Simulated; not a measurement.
# Ga3Mg3La3, HSE06: a self-consistent calculation at fixed positions

Program: an electronic-structure code (development build), plane waves with its own PAW datasets. The cell matches entry 7222781 of the Crystallography Open Database, at 1.002 times its volume per atom.

## Input

Lengths are in Å, energies in eV and positions fractional. Keys for the starting density, mixing and convergence are left out.

```yaml
crystal:
  lattice:
    - [7.608394, 0.0, 0.0]
    - [-3.804197, 6.589068, 0.0]
    - [0.0, 0.0, 4.599866]
  atoms:
    - { symbol: Ga, position: [0.3333, 0.6667, 0.5] }
    - { symbol: Ga, position: [0.6667, 0.3333, 0.5] }
    - { symbol: Ga, position: [0.0, 0.0, 0.0] }
    - { symbol: Mg, position: [0.2415, 0.0, 0.5] }
    - { symbol: Mg, position: [0.7585, 0.7585, 0.5] }
    - { symbol: Mg, position: [0.0, 0.2415, 0.5] }
    - { symbol: La, position: [0.57829, 0.0, 0.0] }
    - { symbol: La, position: [0.42171, 0.42171, 0.0] }
    - { symbol: La, position: [0.0, 0.57829, 0.0] }
kpoints:
  mp_grid: { grid: [2, 2, 2], shift: [0, 0, 0] }
magnetization:
  spin_polarized: false
scf:
  occupations: { method: fermi_dirac, width: 0.0175 }
hamiltonian:
  pseudopotentials: { kind: paw }
  xc: hse06
basis:
  ecutwfc: 420
```

## Result

The hybrid ran on the mesh above. Its free energy and density were then corrected to a 3×3×4 mesh, by adding the change that a PBE run showed between the two meshes.

- Free energy: -35891.0056 eV per cell, -3987.8895 eV per atom (its zero depends on the PAW datasets)
- Valence electrons: 102
- k-points at the start of the run: 6
- Spin: not polarised

Electrons near each atom are the smooth valence density's integral over a sphere (radii in Å: Ga 1.40, Mg 1.40, La 1.40). The spheres may overlap, only waves up to 11 Å⁻¹ are summed, and the values aren't ionic charges.

| Atom | Electrons |
|---|---|
| Ga 1 | 12.06 |
| Ga 2 | 12.06 |
| Ga 3 | 12.02 |
| Mg 4 | 8.92 |
| Mg 5 | 8.92 |
| Mg 6 | 8.92 |
| La 7 | 8.16 |
| La 8 | 8.16 |
| La 9 | 8.16 |

Long-wave Fourier components of the smooth valence density, as its integral over the cell times exp(-iG·r), in electrons:

| h k l | d, Å | Re | Im |
|---|---|---|---|
| 1 0 0 | 6.589 | 3.39 | 0.00 |
| 0 1 0 | 6.589 | 3.39 | 0.00 |
| 1 -1 0 | 6.589 | 3.38 | 0.00 |
| 0 0 1 | 4.600 | -15.7 | 0.00 |
| 1 1 0 | 3.804 | 17.3 | -4.92 |
| 2 -1 0 | 3.804 | 17.3 | 4.92 |
| 1 -2 0 | 3.804 | 17.3 | -4.92 |
| 1 0 1 | 3.772 | 7.65 | 0.00 |
| 1 0 -1 | 3.772 | 7.65 | 0.00 |
| 0 1 1 | 3.772 | 7.65 | 0.00 |
| 0 1 -1 | 3.772 | 7.65 | 0.00 |
| 1 -1 1 | 3.772 | 7.66 | 0.00 |
| 1 -1 -1 | 3.772 | 7.66 | 0.00 |
| 2 0 0 | 3.295 | 2.19 | 0.00 |

This state isn't known to be the ground state.
